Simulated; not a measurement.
# Ce4Pd4Pb2, a composed functional: a self-consistent calculation at fixed positions

Program: an electronic-structure code (development build), plane waves with its own PAW datasets. The cell is strained, with displaced atoms. It was generated, and needn't be a real material.

## Input

Lengths are in Å, energies in eV and positions fractional. Keys for the starting density, mixing and convergence are left out.

```yaml
crystal:
  lattice:
    - [7.881346, 0.001814, 0.03211]
    - [0.001814, 7.909477, 0.032977]
    - [0.015694, 0.016118, 3.866936]
  atoms:
    - { symbol: Ce, position: [0.162633, 0.658242, 0.462717] }
    - { symbol: Ce, position: [0.344235, 0.148402, 0.506787] }
    - { symbol: Ce, position: [0.802556, 0.351244, 0.522267] }
    - { symbol: Ce, position: [0.675283, 0.818325, 0.488717] }
    - { symbol: Pd, position: [0.383273, 0.890607, 0.034801] }
    - { symbol: Pd, position: [0.09634, 0.384418, 0.033178] }
    - { symbol: Pd, position: [0.643321, 0.133441, 0.012091] }
    - { symbol: Pd, position: [0.855012, 0.613851, 0.003189] }
    - { symbol: Pb, position: [0.002399, 0.008606, 0.045457] }
    - { symbol: Pb, position: [0.504612, 0.480031, 0.001157] }
kpoints:
  mp_grid: { grid: [3, 3, 5], shift: [0.0, 0.0, 0.0] }
magnetization:
  spin_polarized: false
scf:
  occupations: { method: cold, width: 0.0468 }
  lower_state_search: standard
hamiltonian:
  pseudopotentials: { kind: paw }
  xc: { exchange: r2scan, correlation: pbe }
basis:
  ecutwfc: 500
```

## Result

- Free energy: -78141.0445 eV per cell, -7814.1044 eV per atom (its zero depends on the PAW datasets)
- Energy extrapolated to zero smearing: -78141.0442 eV per cell
- Valence electrons: 148
- k-points at the start of the run: 23
- Spin: not polarised

Electrons near each atom are the smooth valence density's integral over a sphere (radii in Å: Ce 1.40, Pd 1.40, Pb 1.40). The spheres may overlap, only waves up to 11 Å⁻¹ are summed, and the values aren't ionic charges.

| Atom | Electrons |
|---|---|
| Ce 1 | 9.29 |
| Ce 2 | 9.33 |
| Ce 3 | 9.42 |
| Ce 4 | 9.32 |
| Pd 5 | 17.42 |
| Pd 6 | 17.39 |
| Pd 7 | 17.43 |
| Pd 8 | 17.52 |
| Pb 9 | 12.07 |
| Pb 10 | 12.14 |

Long-wave Fourier components of the smooth valence density, as its integral over the cell times exp(-iG·r), in electrons:

| h k l | d, Å | Re | Im |
|---|---|---|---|
| 0 1 0 | 7.909 | -2.25 | -2.81 |
| 1 0 0 | 7.881 | -0.47 | 7.42 |
| 1 1 0 | 5.584 | -16.8 | -4.78 |
| 1 -1 0 | 5.582 | -20.4 | -5.31 |
| 0 2 0 | 3.955 | 12.9 | 0.22 |
| 2 0 0 | 3.941 | 4.26 | -1.13 |
| 0 0 1 | 3.867 | 47.5 | -10.7 |
| 1 2 0 | 3.535 | 20.6 | -5.43 |
| 1 -2 0 | 3.534 | -15.7 | -2.09 |
| 2 1 0 | 3.528 | -19.1 | -0.24 |
| 2 -1 0 | 3.526 | 18.2 | 6.86 |
| 0 1 1 | 3.485 | 1.08 | -6.53 |
| 1 0 1 | 3.483 | -2.21 | 1.39 |
| 0 1 -1 | 3.462 | -2.16 | -0.93 |

This state isn't known to be the ground state.
